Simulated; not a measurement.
# Re2O10Na2Sb2, r2SCAN: a self-consistent calculation at fixed positions

Program: an electronic-structure code (development build), plane waves with its own PAW datasets. The cell is a known structure type with other elements put in, at an estimated volume. It was generated, and needn't be a real material.

## Input

Lengths are in Å, energies in eV and positions fractional. Keys for the starting density, mixing and convergence are left out.

```yaml
crystal:
  lattice:
    - [3.36736759, 4.45207022, 0.0]
    - [3.36736759, -4.45207022, 0.0]
    - [3.01541327, 0.0, -6.57411541]
  atoms:
    - { symbol: Re, position: [0.3138, 0.6862, 0.75] }
    - { symbol: Re, position: [0.6862, 0.3138, 0.25] }
    - { symbol: O, position: [0.6297, 0.7581, 0.5891] }
    - { symbol: O, position: [0.2419, 0.3703, 0.9109] }
    - { symbol: O, position: [0.3703, 0.2419, 0.4109] }
    - { symbol: O, position: [0.7581, 0.6297, 0.0891] }
    - { symbol: Na, position: [0.3337, 0.6663, 0.25] }
    - { symbol: Na, position: [0.6663, 0.3337, 0.75] }
    - { symbol: Sb, position: [0.0, 0.0, 0.0] }
    - { symbol: Sb, position: [0.0, 0.0, 0.5] }
    - { symbol: O, position: [0.3107, 0.9075, 0.8845] }
    - { symbol: O, position: [0.0925, 0.6893, 0.6155] }
    - { symbol: O, position: [0.6893, 0.0925, 0.1155] }
    - { symbol: O, position: [0.9075, 0.3107, 0.3845] }
    - { symbol: O, position: [0.0772, 0.9228, 0.25] }
    - { symbol: O, position: [0.9228, 0.0772, 0.75] }
kpoints:
  mp_grid: { grid: [4, 4, 3], shift: [0.0, 0.0, 0.0] }
magnetization:
  spin_polarized: false
scf:
  occupations: { method: fermi_dirac }
  lower_state_search: "off"
hamiltonian:
  pseudopotentials: { kind: paw }
  xc: r2scan
basis:
  ecutwfc: 500
```

## Result

- Free energy: -43414.7708 eV per cell, -2713.4232 eV per atom (its zero depends on the PAW datasets)
- Energy extrapolated to zero smearing: -43414.6324 eV per cell
- Valence electrons: 138
- k-points at the start of the run: 17
- Spin: not polarised

Electrons near each atom are the smooth valence density's integral over a sphere (radii in Å: Re 1.40, O 0.95, Na 1.40, Sb 1.40). The spheres may overlap, only waves up to 11 Å⁻¹ are summed, and the values aren't ionic charges.

| Atom | Electrons |
|---|---|
| Re 1 | 15.89 |
| Re 2 | 15.89 |
| O 3 | 5.98 |
| O 4 | 5.98 |
| O 5 | 5.98 |
| O 6 | 5.98 |
| Na 7 | 8.38 |
| Na 8 | 8.38 |
| Sb 9 | 14.15 |
| Sb 10 | 14.15 |
| O 11 | 5.94 |
| O 12 | 5.94 |
| O 13 | 5.94 |
| O 14 | 5.94 |
| O 15 | 5.87 |
| O 16 | 5.87 |

Long-wave Fourier components of the smooth valence density, as its integral over the cell times exp(-iG·r), in electrons:

| h k l | d, Å | Re | Im |
|---|---|---|---|
| 0 1 0 | 5.044 | 14.6 | 0.00 |
| 1 0 0 | 5.044 | 14.6 | 0.00 |
| 0 1 1 | 4.896 | -11.6 | 0.00 |
| 1 0 1 | 4.896 | 11.6 | 0.00 |
| 1 -1 0 | 4.452 | 2.88 | 0.00 |
| 1 -1 1 | 3.686 | -9.99 | 0.00 |
| 1 -1 -1 | 3.686 | 9.99 | 0.00 |
| 0 1 -1 | 3.468 | 14.1 | 0.00 |
| 1 0 -1 | 3.468 | -14.1 | 0.00 |
| 0 1 2 | 3.326 | 40.5 | 0.00 |
| 1 0 2 | 3.326 | 40.5 | 0.00 |
| 0 0 2 | 3.287 | -12.1 | 0.00 |
| 1 1 0 | 3.061 | 46.7 | 0.00 |
| 1 1 2 | 2.931 | -19.5 | 0.00 |

This state isn't known to be the ground state.
